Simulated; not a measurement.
# Se2Na2Cu2, HSE06: a self-consistent calculation at fixed positions

Program: an electronic-structure code (development build), plane waves with its own PAW datasets. The cell is strained, with displaced atoms. It was generated, and needn't be a real material.

## Input

Lengths are in Å, energies in eV and positions fractional. Keys for the starting density, mixing and convergence are left out.

```yaml
crystal:
  lattice:
    - [4.164237, -0.069977, 0.054075]
    - [-0.069977, 4.097594, 0.062497]
    - [0.089948, 0.103959, 6.92716]
  atoms:
    - { symbol: Se, position: [0.287959, 0.286867, 0.709036], spin: 0.0 }
    - { symbol: Se, position: [0.817041, 0.798257, 0.236133], spin: 0.0 }
    - { symbol: Na, position: [0.276725, 0.304599, 0.143249], spin: 0.0 }
    - { symbol: Na, position: [0.780944, 0.725858, 0.849216], spin: 0.0 }
    - { symbol: Cu, position: [0.737462, 0.281626, 0.511008], spin: 1.0 }
    - { symbol: Cu, position: [0.254991, 0.745074, 0.518922], spin: 1.0 }
kpoints:
  mp_grid: { grid: [3, 3, 2], shift: [0, 0, 0] }
magnetization:
  spin_polarized: true
scf:
  occupations: { method: fermi_dirac, width: 0.0442 }
hamiltonian:
  pseudopotentials: { kind: paw }
  xc: hse06
basis:
  ecutwfc: 420
```

## Result

The hybrid ran on the mesh above. Its free energy and density were then corrected to a 4×5×3 mesh, by adding the change that a PBE run showed between the two meshes.

- Free energy: -27166.5507 eV per cell, -4527.7585 eV per atom (its zero depends on the PAW datasets)
- Valence electrons: 88
- k-points at the start of the run: 10
- Spin: collinear, with every site's spin moment under 0.01 μB

Electrons near each atom are the smooth valence density's integral over a sphere (radii in Å: Se 1.40, Na 1.40, Cu 1.40). The spheres may overlap, only waves up to 11 Å⁻¹ are summed, and the values aren't ionic charges.

| Atom | Electrons |
|---|---|
| Se 1 | 15.27 |
| Se 2 | 15.03 |
| Na 3 | 8.27 |
| Na 4 | 8.33 |
| Cu 5 | 18.43 |
| Cu 6 | 18.48 |

Long-wave Fourier components of the smooth valence density, as the integral over the cell of the density times exp(-iG·r), in electrons:

| h k l | d, Å | Re | Im |
|---|---|---|---|
| 0 0 1 | 6.923 | -28.2 | 3.09 |
| 1 0 0 | 4.161 | 0.65 | -0.81 |
| 0 1 0 | 4.094 | -6.46 | 0.47 |
| 1 0 1 | 3.610 | 15.1 | -2.20 |
| 0 1 1 | 3.573 | 13.7 | -1.87 |
| 1 0 -1 | 3.525 | -8.95 | 9.36 |
| 0 1 -1 | 3.477 | -8.47 | 9.15 |
| 0 0 2 | 3.462 | 4.35 | -14.0 |
| 1 -1 0 | 2.970 | 5.82 | -5.54 |
| 1 1 0 | 2.869 | -0.97 | 13.6 |
| 1 -1 -1 | 2.733 | 31.4 | 5.16 |
| 1 -1 1 | 2.726 | 34.7 | -0.57 |
| 1 0 2 | 2.697 | -20.2 | 2.03 |
| 1 1 1 | 2.689 | -28.5 | 3.79 |

This state isn't known to be the ground state.
